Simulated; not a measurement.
# Al4Lu4Pb2, r2SCAN: a self-consistent calculation at fixed positions

Program: an electronic-structure code (development build), plane waves with its own PAW datasets. The cell is a known structure type with other elements put in, at an estimated volume. It was generated, and needn't be a real material.

## Input

Lengths are in Å, energies in eV and positions fractional. Keys for the starting density, mixing and convergence are left out.

```yaml
crystal:
  lattice:
    - [7.749404, 0.0, 0.0]
    - [0.0, 7.749404, 0.0]
    - [0.0, 0.0, 3.586001]
  atoms:
    - { symbol: Al, position: [0.3717, 0.8717, 0.0] }
    - { symbol: Al, position: [0.1283, 0.3717, 0.0] }
    - { symbol: Al, position: [0.6283, 0.1283, 0.0] }
    - { symbol: Al, position: [0.8717, 0.6283, 0.0] }
    - { symbol: Lu, position: [0.1684, 0.6684, 0.5] }
    - { symbol: Lu, position: [0.3316, 0.1684, 0.5] }
    - { symbol: Lu, position: [0.8316, 0.3316, 0.5] }
    - { symbol: Lu, position: [0.6684, 0.8316, 0.5] }
    - { symbol: Pb, position: [0.0, 0.0, 0.0] }
    - { symbol: Pb, position: [0.5, 0.5, 0.0] }
kpoints:
  mp_grid: { grid: [3, 3, 5], shift: [0.0, 0.0, 0.0] }
magnetization:
  spin_polarized: false
scf:
  occupations: { method: fermi_dirac }
  lower_state_search: "off"
hamiltonian:
  pseudopotentials: { kind: paw }
  xc: r2scan
basis:
  ecutwfc: 500
```

## Result

- Free energy: -84981.0089 eV per cell, -8498.1009 eV per atom (its zero depends on the PAW datasets)
- Energy extrapolated to zero smearing: -84980.9588 eV per cell
- Valence electrons: 140
- k-points at the start of the run: 9
- Spin: not polarised

Electrons near each atom are the smooth valence density's integral over a sphere (radii in Å: Al 1.40, Lu 1.40, Pb 1.40). The spheres may overlap, only waves up to 11 Å⁻¹ are summed, and the values aren't ionic charges.

| Atom | Electrons |
|---|---|
| Al 1 | 2.21 |
| Al 2 | 2.21 |
| Al 3 | 2.21 |
| Al 4 | 2.21 |
| Lu 5 | 22.96 |
| Lu 6 | 22.96 |
| Lu 7 | 22.96 |
| Lu 8 | 22.96 |
| Pb 9 | 12.13 |
| Pb 10 | 12.13 |

Long-wave Fourier components of the smooth valence density, as its integral over the cell times exp(-iG·r), in electrons:

| h k l | d, Å | Re | Im |
|---|---|---|---|
| 1 1 0 | 5.480 | -2.13 | 0.00 |
| 1 -1 0 | 5.480 | -2.13 | 0.00 |
| 0 2 0 | 3.875 | -21.9 | 0.00 |
| 2 0 0 | 3.875 | -21.9 | 0.00 |
| 0 0 1 | 3.586 | -53.8 | 0.00 |
| 1 2 0 | 3.466 | -52.7 | 0.00 |
| 1 -2 0 | 3.466 | 52.7 | 0.00 |
| 2 1 0 | 3.466 | 52.7 | 0.00 |
| 2 -1 0 | 3.466 | -52.7 | 0.00 |
| 1 1 1 | 3.001 | 30.6 | 0.00 |
| 1 1 -1 | 3.001 | 30.6 | 0.00 |
| 1 -1 1 | 3.001 | 30.6 | 0.00 |
| 1 -1 -1 | 3.001 | 30.6 | 0.00 |
| 2 2 0 | 2.740 | 31.4 | 0.00 |

This state isn't known to be the ground state.
